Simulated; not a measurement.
# B8Os6Sc2, PBE: a self-consistent calculation at fixed positions

Program: an electronic-structure code (development build), plane waves with its own PAW datasets. The cell is strained, with displaced atoms. It was generated, and needn't be a real material.

## Input

Lengths are in Å, energies in eV and positions fractional. Keys for the starting density, mixing and convergence are left out.

```yaml
crystal:
  lattice:
    - [2.9775, 0.042767, 0.000229]
    - [1.403246, -5.705677, -0.121978]
    - [-0.000762, -0.203243, -9.769473]
  atoms:
    - { symbol: B, position: [0.610698, 0.728209, 0.748137] }
    - { symbol: B, position: [0.319434, 0.270628, 0.252531] }
    - { symbol: Os, position: [0.188517, 0.581451, 0.39722] }
    - { symbol: Os, position: [0.768862, 0.375674, 0.873652] }
    - { symbol: Os, position: [0.81257, 0.379778, 0.63099] }
    - { symbol: Os, position: [0.254775, 0.589757, 0.119423] }
    - { symbol: B, position: [0.460588, 0.230995, 0.741184] }
    - { symbol: B, position: [0.625649, 0.727788, 0.256524] }
    - { symbol: Sc, position: [0.481443, 0.96799, 0.010545] }
    - { symbol: Sc, position: [0.578001, 0.965075, 0.504245] }
    - { symbol: B, position: [0.136068, 0.685446, 0.906955] }
    - { symbol: B, position: [0.802967, 0.319119, 0.407642] }
    - { symbol: B, position: [0.84446, 0.287465, 0.125098] }
    - { symbol: B, position: [0.11233, 0.694908, 0.60427] }
    - { symbol: Os, position: [0.049916, 0.958143, 0.762548] }
    - { symbol: Os, position: [0.978665, 0.032291, 0.234276] }
kpoints:
  mp_grid: { grid: [6, 3, 2], shift: [0.0, 0.0, 0.0] }
magnetization:
  spin_polarized: false
scf:
  occupations: { method: fermi_dirac }
  lower_state_search: "off"
hamiltonian:
  pseudopotentials: { kind: paw }
  xc: pbe
basis:
  ecutwfc: 420
```

## Result

- Free energy: -73825.4173 eV per cell, -4614.0886 eV per atom (its zero depends on the PAW datasets)
- Energy extrapolated to zero smearing: -73825.3434 eV per cell
- Valence electrons: 142
- k-points at the start of the run: 20
- Spin: not polarised

Electrons near each atom are the smooth valence density's integral over a sphere (radii in Å: B 1.15, Os 1.40, Sc 1.40). The spheres may overlap, only waves up to 11 Å⁻¹ are summed, and the values aren't ionic charges.

| Atom | Electrons |
|---|---|
| B 1 | 3.51 |
| B 2 | 3.57 |
| Os 3 | 15.48 |
| Os 4 | 15.42 |
| Os 5 | 15.69 |
| Os 6 | 15.42 |
| B 7 | 4.15 |
| B 8 | 3.39 |
| Sc 9 | 10.08 |
| Sc 10 | 9.93 |
| B 11 | 3.21 |
| B 12 | 3.15 |
| B 13 | 3.74 |
| B 14 | 3.21 |
| Os 15 | 15.89 |
| Os 16 | 15.91 |

Long-wave Fourier components of the smooth valence density, as its integral over the cell times exp(-iG·r), in electrons:

| h k l | d, Å | Re | Im |
|---|---|---|---|
| 0 0 1 | 9.763 | 1.40 | 1.83 |
| 0 1 0 | 5.721 | -2.37 | -0.38 |
| 0 1 1 | 5.029 | 14.0 | 0.54 |
| 0 0 2 | 4.881 | -11.2 | -2.89 |
| 0 1 -1 | 4.848 | -6.83 | -1.03 |
| 0 1 2 | 3.793 | -9.29 | 3.60 |
| 0 1 -2 | 3.639 | -8.77 | 7.50 |
| 0 0 3 | 3.254 | -7.44 | -4.58 |
| 1 0 0 | 2.901 | 12.3 | 1.29 |
| 0 1 3 | 2.881 | 12.2 | 2.61 |
| 0 2 0 | 2.861 | 26.4 | 7.13 |
| 1 1 0 | 2.860 | 20.0 | -0.09 |
| 1 0 -1 | 2.789 | 13.6 | -4.13 |
| 0 1 -3 | 2.779 | -17.7 | -4.18 |

This state isn't known to be the ground state.
